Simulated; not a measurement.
# Ba2WNiO6, PBEsol +U: a self-consistent calculation at fixed positions

Program: an electronic-structure code (development build), plane waves with its own PAW datasets. The cell is strained, with displaced atoms. It was generated, and needn't be a real material.

## Input

Lengths are in Å, energies in eV and positions fractional. Keys for the starting density, mixing and convergence are left out.

```yaml
crystal:
  lattice:
    - [-0.00348, 4.10489, 4.037644]
    - [4.101413, -0.033454, 4.067617]
    - [4.108658, 4.142108, -0.040698]
  atoms:
    - { symbol: Ba, position: [0.219867, 0.273774, 0.242048] }
    - { symbol: Ba, position: [0.731697, 0.749256, 0.730969] }
    - { symbol: W, position: [0.966249, 0.01526, 0.009716], spin: 1.0 }
    - { symbol: Ni, position: [0.501119, 0.494316, 0.499565], spin: -2.0 }
    - { symbol: O, position: [0.781079, 0.234197, 0.244154] }
    - { symbol: O, position: [0.247202, 0.73859, 0.269815] }
    - { symbol: O, position: [0.237958, 0.750402, 0.77823] }
    - { symbol: O, position: [0.740933, 0.237578, 0.765282] }
    - { symbol: O, position: [0.26177, 0.250568, 0.742279] }
    - { symbol: O, position: [0.775966, 0.746321, 0.232139] }
kpoints:
  mp_grid: { grid: [4, 4, 4], shift: [0.5, 0.0, 0.5] }
magnetization:
  spin_polarized: true
scf:
  occupations: { method: fermi_dirac }
hamiltonian:
  pseudopotentials: { kind: paw }
  xc: pbesol
  hubbard:
    projectors: all-electron-ortho-atomic
    sites:
      - { species: Ni, l: d, u_eff: 1.95 }
      - { species: W, l: d, u_eff: 0.63 }
      - { species: O, l: p, u_eff: 3.01 }
    v: [{ species: [Ni, O], l: [d, p], v: 0.36, r_cut: 2.362 }]
basis:
  ecutwfc: 420
```

## Result

- Free energy: -31150.9441 eV per cell, -3115.0944 eV per atom (its zero depends on the PAW datasets)
- Energy extrapolated to zero smearing: -31150.9440 eV per cell
- Valence electrons: 88
- k-points at the start of the run: 32
- Spin: collinear
- Total spin moment of the cell: about -2.0 μB

Electrons near each atom are the smooth valence density's integral over a sphere (radii in Å: Ba 1.40, W 1.40, Ni 1.38, O 0.95). The spheres may overlap, only waves up to 11 Å⁻¹ are summed, and the values aren't ionic charges. The spin moments are the program's own, from other spheres that don't overlap.

| Atom | Electrons | Spin moment, μB |
|---|---|---|
| Ba 1 | 7.39 | 0.00 |
| Ba 2 | 7.38 | 0.00 |
| W 3 | 12.87 | -0.03 |
| Ni 4 | 17.55 | -1.61 |
| O 5 | 5.75 | -0.04 |
| O 6 | 5.63 | -0.07 |
| O 7 | 5.66 | -0.05 |
| O 8 | 5.70 | -0.04 |
| O 9 | 5.65 | -0.06 |
| O 10 | 5.74 | -0.03 |

Long-wave Fourier components of the smooth valence density, as its integral over the cell times exp(-iG·r), in electrons:

| h k l | d, Å | Re | Im |
|---|---|---|---|
| 0 0 1 | 4.774 | -4.61 | -0.68 |
| 0 1 0 | 4.763 | -6.07 | -1.33 |
| 1 0 0 | 4.717 | -3.57 | 1.89 |
| 1 1 1 | 4.712 | -4.80 | 0.11 |
| 1 0 1 | 4.140 | 24.1 | -2.21 |
| 0 1 1 | 4.107 | 24.1 | -0.20 |
| 1 1 0 | 4.072 | 24.0 | 2.85 |
| 0 1 -1 | 2.929 | 17.7 | -0.79 |
| 1 1 2 | 2.917 | 17.6 | 4.79 |
| 1 -1 0 | 2.914 | 17.2 | 3.11 |
| 1 0 -1 | 2.896 | 17.6 | 5.10 |
| 1 2 1 | 2.888 | 17.3 | 2.34 |
| 2 1 1 | 2.878 | 16.8 | 3.83 |
| 1 0 2 | 2.504 | -5.31 | 0.43 |

This state isn't known to be the ground state.
